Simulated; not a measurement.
# Si2Cu2Pr2, PBEsol: a self-consistent calculation at fixed positions

Program: an electronic-structure code (development build), plane waves with its own PAW datasets. The cell is strained, with displaced atoms. It was generated, and needn't be a real material.

## Input

Lengths are in Å, energies in eV and positions fractional. Keys for the starting density, mixing and convergence are left out.

```yaml
crystal:
  lattice:
    - [4.226562, 0.049031, -0.086599]
    - [-2.070819, 3.698414, 0.051751]
    - [-0.162204, 0.018279, 8.463489]
  atoms:
    - { symbol: Si, position: [0.30678, 0.551317, 0.768955] }
    - { symbol: Si, position: [0.617727, 0.302033, 0.233376] }
    - { symbol: Cu, position: [0.366141, 0.629515, 0.226256] }
    - { symbol: Cu, position: [0.646041, 0.315932, 0.754741] }
    - { symbol: Pr, position: [0.911595, 0.918916, 0.986441] }
    - { symbol: Pr, position: [0.990394, 0.979583, 0.506267] }
kpoints:
  mp_grid: { grid: [5, 5, 2], shift: [0.0, 0.5, 0.0] }
magnetization:
  spin_polarized: false
scf:
  occupations: { method: fermi_dirac }
  lower_state_search: "off"
hamiltonian:
  pseudopotentials: { kind: paw }
  xc: pbesol
basis:
  ecutwfc: 420
```

## Result

- Free energy: -28104.4610 eV per cell, -4684.0768 eV per atom (its zero depends on the PAW datasets)
- Energy extrapolated to zero smearing: -28103.9666 eV per cell
- Valence electrons: 72
- k-points at the start of the run: 26
- Spin: not polarised

Electrons near each atom are the smooth valence density's integral over a sphere (radii in Å: Si 1.40, Cu 1.40, Pr 1.40). The spheres may overlap, only waves up to 11 Å⁻¹ are summed, and the values aren't ionic charges.

| Atom | Electrons |
|---|---|
| Si 1 | 3.51 |
| Si 2 | 3.40 |
| Cu 3 | 18.70 |
| Cu 4 | 18.76 |
| Pr 5 | 10.38 |
| Pr 6 | 10.31 |

Long-wave Fourier components of the smooth valence density, as the integral over the cell of the density times exp(-iG·r), in electrons:

| h k l | d, Å | Re | Im |
|---|---|---|---|
| 0 0 1 | 8.458 | 4.04 | 1.61 |
| 0 0 2 | 4.229 | -20.2 | -3.05 |
| 0 1 0 | 3.722 | -6.11 | 0.32 |
| 1 0 0 | 3.710 | -8.85 | 4.57 |
| 1 -1 0 | 3.637 | 4.69 | 1.92 |
| 1 0 -1 | 3.439 | 18.4 | -0.47 |
| 0 1 1 | 3.413 | 20.1 | 7.58 |
| 0 1 -1 | 3.400 | -25.6 | -0.52 |
| 1 -1 -1 | 3.387 | -26.1 | 7.31 |
| 1 0 1 | 3.358 | -24.2 | 3.69 |
| 1 -1 1 | 3.298 | 25.1 | -2.02 |
| 1 0 -2 | 2.835 | 31.8 | -0.58 |
| 0 0 3 | 2.819 | -8.07 | 0.57 |
| 1 -1 -2 | 2.809 | 13.7 | -1.76 |

This state isn't known to be the ground state. Spin polarisation was switched off, and a magnetic state may lie much lower.
